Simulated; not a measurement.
# NiV2Se4, PBE: a self-consistent calculation at fixed positions

Program: an electronic-structure code (development build), plane waves with its own PAW datasets. The cell is strained, with displaced atoms. It was generated, and needn't be a real material.

## Input

Lengths are in Å, energies in eV and positions fractional. Keys for the starting density, mixing and convergence are left out.

```yaml
crystal:
  lattice:
    - [-0.080524, 3.363516, 0.006538]
    - [6.538715, -1.83333, 0.136915]
    - [2.662891, -0.075309, -5.365468]
  atoms:
    - { symbol: Ni, position: [0.958641, 0.993092, 0.034889] }
    - { symbol: V, position: [0.733185, 0.466384, 0.287938] }
    - { symbol: V, position: [0.267031, 0.503163, 0.70362] }
    - { symbol: Se, position: [0.592802, 0.269751, 0.033858] }
    - { symbol: Se, position: [0.408756, 0.708572, 0.970881] }
    - { symbol: Se, position: [0.097269, 0.202843, 0.554036] }
    - { symbol: Se, position: [0.91352, 0.793549, 0.455335] }
kpoints:
  mp_grid: { grid: [6, 3, 4], shift: [0.0, 0.0, 0.0] }
magnetization:
  spin_polarized: false
scf:
  occupations: { method: fermi_dirac, width: 0.0583 }
  lower_state_search: "off"
hamiltonian:
  pseudopotentials: { kind: paw }
  xc: pbe
basis:
  ecutwfc: 420
```

## Result

- Free energy: -33544.2905 eV per cell, -4792.0415 eV per atom (its zero depends on the PAW datasets)
- Energy extrapolated to zero smearing: -33544.2509 eV per cell
- Valence electrons: 108
- k-points at the start of the run: 38
- Spin: not polarised

Electrons near each atom are the smooth valence density's integral over a sphere (radii in Å: Ni 1.38, V 1.40, Se 1.40). The spheres may overlap, only waves up to 11 Å⁻¹ are summed, and the values aren't ionic charges.

| Atom | Electrons |
|---|---|
| Ni 1 | 17.71 |
| V 2 | 12.44 |
| V 3 | 12.39 |
| Se 4 | 15.29 |
| Se 5 | 15.21 |
| Se 6 | 15.18 |
| Se 7 | 15.16 |

Long-wave Fourier components of the smooth valence density, as its integral over the cell times exp(-iG·r), in electrons:

| h k l | d, Å | Re | Im |
|---|---|---|---|
| 0 1 0 | 5.880 | -3.32 | -1.70 |
| 0 0 1 | 5.422 | 10.9 | -3.35 |
| 0 1 1 | 5.249 | 9.41 | -3.00 |
| 0 1 -1 | 3.341 | 7.57 | 3.66 |
| 1 -1 0 | 3.266 | 22.4 | 2.92 |
| 0 2 1 | 3.220 | 16.5 | -4.44 |
| 1 0 0 | 3.197 | 11.6 | 3.04 |
| 0 1 2 | 2.992 | 8.39 | -3.09 |
| 1 -1 -1 | 2.964 | 12.8 | 4.16 |
| 0 2 0 | 2.940 | -8.71 | 1.11 |
| 1 0 1 | 2.897 | 0.85 | 2.11 |
| 0 0 2 | 2.711 | 33.6 | -7.77 |
| 1 -2 -1 | 2.664 | 30.4 | 5.33 |
| 1 -1 1 | 2.657 | -31.0 | 3.30 |

This state isn't known to be the ground state.
